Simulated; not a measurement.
# S2CrCu, PBE0: a self-consistent calculation at fixed positions

Program: an electronic-structure code (development build), plane waves with its own PAW datasets. The cell is a known structure type with other elements put in, then strained and with its atoms displaced. It was generated, and needn't be a real material.

## Input

Lengths are in Å, energies in eV and positions fractional. Keys for the starting density, mixing and convergence are left out.

```yaml
crystal:
  lattice:
    - [3.575169, -0.016358, -0.012266]
    - [-1.801751, 3.099476, -0.011263]
    - [-1.813926, 1.003206, 6.265711]
  atoms:
    - { symbol: S, position: [0.058026, 0.084753, 0.067405] }
    - { symbol: S, position: [0.132765, 0.913591, 0.320874] }
    - { symbol: Cr, position: [0.845407, 0.24982, 0.23175], spin: 3.0 }
    - { symbol: Cu, position: [0.300759, 0.846011, 0.768233], spin: 1.0 }
kpoints:
  mp_grid: { grid: [6, 6, 3], shift: [0, 0, 0] }
magnetization:
  spin_polarized: true
scf:
  occupations: { method: fermi_dirac, width: 0.0992 }
hamiltonian:
  pseudopotentials: { kind: paw }
  xc: pbe0
basis:
  ecutwfc: 420
```

## Result

- Free energy: -11797.3932 eV per cell, -2949.3483 eV per atom (its zero depends on the PAW datasets)
- Energy extrapolated to zero smearing: -11797.3885 eV per cell
- Valence electrons: 45
- k-points at the start of the run: 56
- Spin: collinear
- Total spin moment of the cell: about 3.0 μB

Electrons near each atom are the smooth valence density's integral over a sphere (radii in Å: S 1.32, Cr 1.40, Cu 1.40). The spheres may overlap, only waves up to 11 Å⁻¹ are summed, and the values aren't ionic charges. The spin moments are the program's own, from other spheres that don't overlap.

| Atom | Electrons | Spin moment, μB |
|---|---|---|
| S 1 | 7.00 | -0.01 |
| S 2 | 7.13 | -0.02 |
| Cr 3 | 15.02 | 2.25 |
| Cu 4 | 18.04 | -0.04 |

Long-wave Fourier components of the smooth valence density, as the integral over the cell of the density times exp(-iG·r), in electrons:

| h k l | d, Å | Re | Im |
|---|---|---|---|
| 0 0 1 | 6.265 | 5.81 | -1.35 |
| 0 0 2 | 3.132 | -23.9 | 1.21 |
| 1 -1 -1 | 3.066 | -7.71 | 9.52 |
| 0 1 0 | 3.056 | 13.0 | 2.54 |
| 1 0 0 | 3.036 | 5.11 | -8.99 |
| 1 -1 0 | 2.950 | -18.6 | -0.76 |
| 1 0 -1 | 2.939 | -17.7 | 11.6 |
| 0 1 1 | 2.926 | -18.5 | 3.83 |
| 0 1 -1 | 2.596 | 21.0 | -6.36 |
| 1 -1 -2 | 2.592 | 16.8 | 3.00 |
| 1 0 1 | 2.564 | 19.3 | -11.7 |
| 1 0 -2 | 2.397 | -5.08 | 8.40 |
| 1 -1 1 | 2.394 | 6.01 | -5.87 |
| 0 1 2 | 2.374 | -12.8 | -2.06 |

This state isn't known to be the ground state. A hybrid can settle in a wrong state on a partly filled d or f shell, so these values are doubtful.
